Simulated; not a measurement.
# In2Ge4S8Cl2, a composed functional: a self-consistent calculation at fixed positions

Program: an electronic-structure code (development build), plane waves with its own PAW datasets. The cell is a known structure type with other elements put in, at an estimated volume. It was generated, and needn't be a real material.

## Input

Lengths are in Å, energies in eV and positions fractional. Keys for the starting density, mixing and convergence are left out.

```yaml
crystal:
  lattice:
    - [0.0, 3.696654, 0.0]
    - [9.537694, -1.848327, 0.0]
    - [-4.406216, 1.848327, -9.753332]
  atoms:
    - { symbol: In, position: [0.16236, 0.88522, 0.5605] }
    - { symbol: In, position: [0.83764, 0.11478, 0.4395] }
    - { symbol: Ge, position: [0.45245, 0.68286, 0.77796] }
    - { symbol: Ge, position: [0.54755, 0.31714, 0.22204] }
    - { symbol: Ge, position: [0.79851, 0.69173, 0.09471] }
    - { symbol: Ge, position: [0.20149, 0.30827, 0.90529] }
    - { symbol: S, position: [0.18214, 0.49788, 0.1336] }
    - { symbol: S, position: [0.81786, 0.50212, 0.8664] }
    - { symbol: S, position: [0.40261, 0.82457, 0.01935] }
    - { symbol: S, position: [0.59739, 0.17543, 0.98065] }
    - { symbol: S, position: [0.03729, 0.85728, 0.7827] }
    - { symbol: S, position: [0.96271, 0.14272, 0.2173] }
    - { symbol: Cl, position: [0.60543, 0.68056, 0.4697] }
    - { symbol: Cl, position: [0.39457, 0.31944, 0.5303] }
    - { symbol: S, position: [0.28816, 0.92494, 0.34862] }
    - { symbol: S, position: [0.71184, 0.07506, 0.65138] }
kpoints:
  mp_grid: { grid: [5, 2, 2], shift: [0.0, 0.5, 0.5] }
magnetization:
  spin_polarized: false
scf:
  occupations: { method: fermi_dirac }
  lower_state_search: "off"
hamiltonian:
  pseudopotentials: { kind: paw }
  xc: { exchange: r2scan, correlation: pbe }
basis:
  ecutwfc: 500
```

## Result

- Free energy: -37852.3112 eV per cell, -2365.7695 eV per atom (its zero depends on the PAW datasets)
- Energy extrapolated to zero smearing: -37852.1995 eV per cell
- Valence electrons: 144
- k-points at the start of the run: 10
- Spin: not polarised

Electrons near each atom are the smooth valence density's integral over a sphere (radii in Å: In 1.40, Ge 1.40, S 1.32, Cl 1.28). The spheres may overlap, only waves up to 11 Å⁻¹ are summed, and the values aren't ionic charges.

| Atom | Electrons |
|---|---|
| In 1 | 11.56 |
| In 2 | 11.56 |
| Ge 3 | 12.68 |
| Ge 4 | 12.68 |
| Ge 5 | 12.62 |
| Ge 6 | 12.62 |
| S 7 | 5.23 |
| S 8 | 5.23 |
| S 9 | 5.26 |
| S 10 | 5.26 |
| S 11 | 5.32 |
| S 12 | 5.32 |
| Cl 13 | 6.28 |
| Cl 14 | 6.28 |
| S 15 | 5.49 |
| S 16 | 5.49 |

Long-wave Fourier components of the smooth valence density, as its integral over the cell times exp(-iG·r), in electrons:

| h k l | d, Å | Re | Im |
|---|---|---|---|
| 0 0 1 | 9.753 | 5.46 | 0.00 |
| 0 1 0 | 8.692 | 2.83 | 0.00 |
| 0 1 -1 | 8.441 | -10.9 | 0.00 |
| 0 1 1 | 5.467 | -39.7 | 0.00 |
| 0 1 -2 | 5.281 | -3.80 | 0.00 |
| 0 0 2 | 4.877 | 8.07 | 0.00 |
| 0 2 -1 | 4.766 | -13.3 | 0.00 |
| 0 2 0 | 4.346 | -29.3 | 0.00 |
| 0 2 -2 | 4.220 | -1.79 | 0.00 |
| 0 1 2 | 3.659 | 22.0 | 0.00 |
| 1 0 0 | 3.611 | -9.48 | 0.00 |
| 1 -1 1 | 3.611 | -9.48 | 0.00 |
| 0 1 -3 | 3.564 | -21.3 | 0.00 |
| 1 0 1 | 3.502 | 13.6 | 0.00 |

This state isn't known to be the ground state.
